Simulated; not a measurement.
# Mn2O4, a composed functional: a self-consistent calculation at fixed positions

Program: an electronic-structure code (development build), plane waves with its own PAW datasets. The cell is a known structure type with other elements put in, at an estimated volume. It was generated, and needn't be a real material.

## Input

Lengths are in Å, energies in eV and positions fractional. Keys for the starting density, mixing and convergence are left out.

```yaml
crystal:
  lattice:
    - [4.166122, 0.0, 0.0]
    - [0.0, 4.166122, 0.0]
    - [0.0, 0.0, 2.711887]
  atoms:
    - { symbol: Mn, position: [0.0, 0.0, 0.0] }
    - { symbol: Mn, position: [0.5, 0.5, 0.5] }
    - { symbol: O, position: [0.3059, 0.3059, 0.0] }
    - { symbol: O, position: [0.1941, 0.8059, 0.5] }
    - { symbol: O, position: [0.6941, 0.6941, 0.0] }
    - { symbol: O, position: [0.8059, 0.1941, 0.5] }
kpoints:
  mp_grid: { grid: [4, 4, 7], shift: [0.0, 0.0, 0.0] }
magnetization:
  spin_polarized: false
scf:
  occupations: { method: fermi_dirac, width: 0.0198 }
  lower_state_search: "off"
hamiltonian:
  pseudopotentials: { kind: paw }
  xc: { exchange: { rpbe: 0.35, slater: 0.65 }, correlation: pbe }
total_charge: -1
basis:
  ecutwfc: 420
```

## Result

- Free energy: -9896.2239 eV per cell, -1649.3706 eV per atom (its zero depends on the PAW datasets)
- Energy extrapolated to zero smearing: -9896.2180 eV per cell
- Valence electrons: 55
- k-points at the start of the run: 24
- Spin: not polarised

Electrons near each atom are the smooth valence density's integral over a sphere (radii in Å: Mn 1.40, O 0.95). The spheres may overlap, only waves up to 11 Å⁻¹ are summed, and the values aren't ionic charges.

| Atom | Electrons |
|---|---|
| Mn 1 | 17.87 |
| Mn 2 | 17.87 |
| O 3 | 5.94 |
| O 4 | 5.94 |
| O 5 | 5.94 |
| O 6 | 5.94 |

Long-wave Fourier components of the smooth valence density, as its integral over the cell times exp(-iG·r), in electrons:

| h k l | d, Å | Re | Im |
|---|---|---|---|
| 1 1 0 | 2.946 | 22.5 | 0.00 |
| 1 -1 0 | 2.946 | 22.5 | 0.00 |
| 0 1 1 | 2.273 | 12.1 | 0.00 |
| 0 1 -1 | 2.273 | 12.1 | 0.00 |
| 1 0 1 | 2.273 | 12.1 | 0.00 |
| 1 0 -1 | 2.273 | 12.1 | 0.00 |
| 0 2 0 | 2.083 | 5.92 | 0.00 |
| 2 0 0 | 2.083 | 5.92 | 0.00 |
| 1 1 1 | 1.995 | -10.6 | 0.00 |
| 1 1 -1 | 1.995 | -10.6 | 0.00 |
| 1 -1 1 | 1.995 | 10.6 | 0.00 |
| 1 -1 -1 | 1.995 | 10.6 | 0.00 |
| 1 2 0 | 1.863 | 6.69 | 0.00 |
| 1 -2 0 | 1.863 | -6.69 | 0.00 |

This state isn't known to be the ground state.
